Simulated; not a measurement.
# YRb3H6, a composed functional: a self-consistent calculation at fixed positions

Program: an electronic-structure code (development build), plane waves with its own PAW datasets. The cell is a known structure type with other elements put in, then strained and with its atoms displaced. It was generated, and needn't be a real material.

## Input

Lengths are in Å, energies in eV and positions fractional. Keys for the starting density, mixing and convergence are left out.

```yaml
crystal:
  lattice:
    - [0.084956, 6.749061, -0.024101]
    - [6.750838, 0.084956, -0.04393]
    - [3.449075, 3.434114, -4.683758]
  atoms:
    - { symbol: "Y", position: [0.986756, 0.994863, 0.012713] }
    - { symbol: Rb, position: [0.513959, 0.488364, 0.986414] }
    - { symbol: H, position: [0.008851, 0.294818, 0.998271] }
    - { symbol: H, position: [0.315366, 0.012768, 0.995191] }
    - { symbol: H, position: [0.976751, 0.704344, 0.022774] }
    - { symbol: H, position: [0.685199, 0.984807, 0.013448] }
    - { symbol: H, position: [0.233894, 0.230154, 0.547185] }
    - { symbol: H, position: [0.812844, 0.794278, 0.408654] }
    - { symbol: Rb, position: [0.754893, 0.246958, 0.517409] }
    - { symbol: Rb, position: [0.264967, 0.730799, 0.497345] }
kpoints:
  mp_grid: { grid: [4, 4, 4], shift: [0.5, 0.0, 0.5] }
magnetization:
  spin_polarized: false
scf:
  occupations: { method: fermi_dirac }
  lower_state_search: "off"
hamiltonian:
  pseudopotentials: { kind: paw }
  xc: { exchange: { b88: 0.36, rpbe: 0.64 }, correlation: pbe }
basis:
  ecutwfc: 420
```

## Result

- Free energy: -13783.4577 eV per cell, -1378.3458 eV per atom (its zero depends on the PAW datasets)
- Energy extrapolated to zero smearing: -13783.4577 eV per cell
- Valence electrons: 44
- k-points at the start of the run: 32
- Spin: not polarised

Electrons near each atom are the smooth valence density's integral over a sphere (radii in Å: Y 1.40, Rb 1.40, H 0.66). The spheres may overlap, only waves up to 11 Å⁻¹ are summed, and the values aren't ionic charges.

| Atom | Electrons |
|---|---|
| Y 1 | 9.01 |
| Rb 2 | 7.46 |
| H 3 | 0.69 |
| H 4 | 0.66 |
| H 5 | 0.70 |
| H 6 | 0.69 |
| H 7 | 0.65 |
| H 8 | 0.72 |
| Rb 9 | 7.49 |
| Rb 10 | 7.49 |

Long-wave Fourier components of the smooth valence density, as its integral over the cell times exp(-iG·r), in electrons:

| h k l | d, Å | Re | Im |
|---|---|---|---|
| 0 1 1 | 5.496 | 5.38 | -1.39 |
| 1 0 1 | 5.479 | 2.95 | 0.06 |
| 1 0 0 | 5.443 | 2.94 | 1.29 |
| 0 1 0 | 5.428 | 2.83 | -0.33 |
| 1 1 1 | 4.833 | 1.85 | 1.04 |
| 1 -1 0 | 4.713 | 2.38 | 0.85 |
| 0 0 1 | 4.649 | 3.73 | 0.03 |
| 1 1 2 | 3.375 | 17.2 | -0.32 |
| 0 2 1 | 3.374 | 22.2 | 1.93 |
| 2 0 1 | 3.374 | 22.6 | -1.77 |
| 1 1 0 | 3.327 | 16.7 | 1.00 |
| 1 -1 -1 | 3.317 | 17.1 | -0.89 |
| 1 -1 1 | 3.303 | 17.0 | -2.26 |
| 1 2 2 | 2.910 | -2.26 | -0.82 |

This state isn't known to be the ground state.
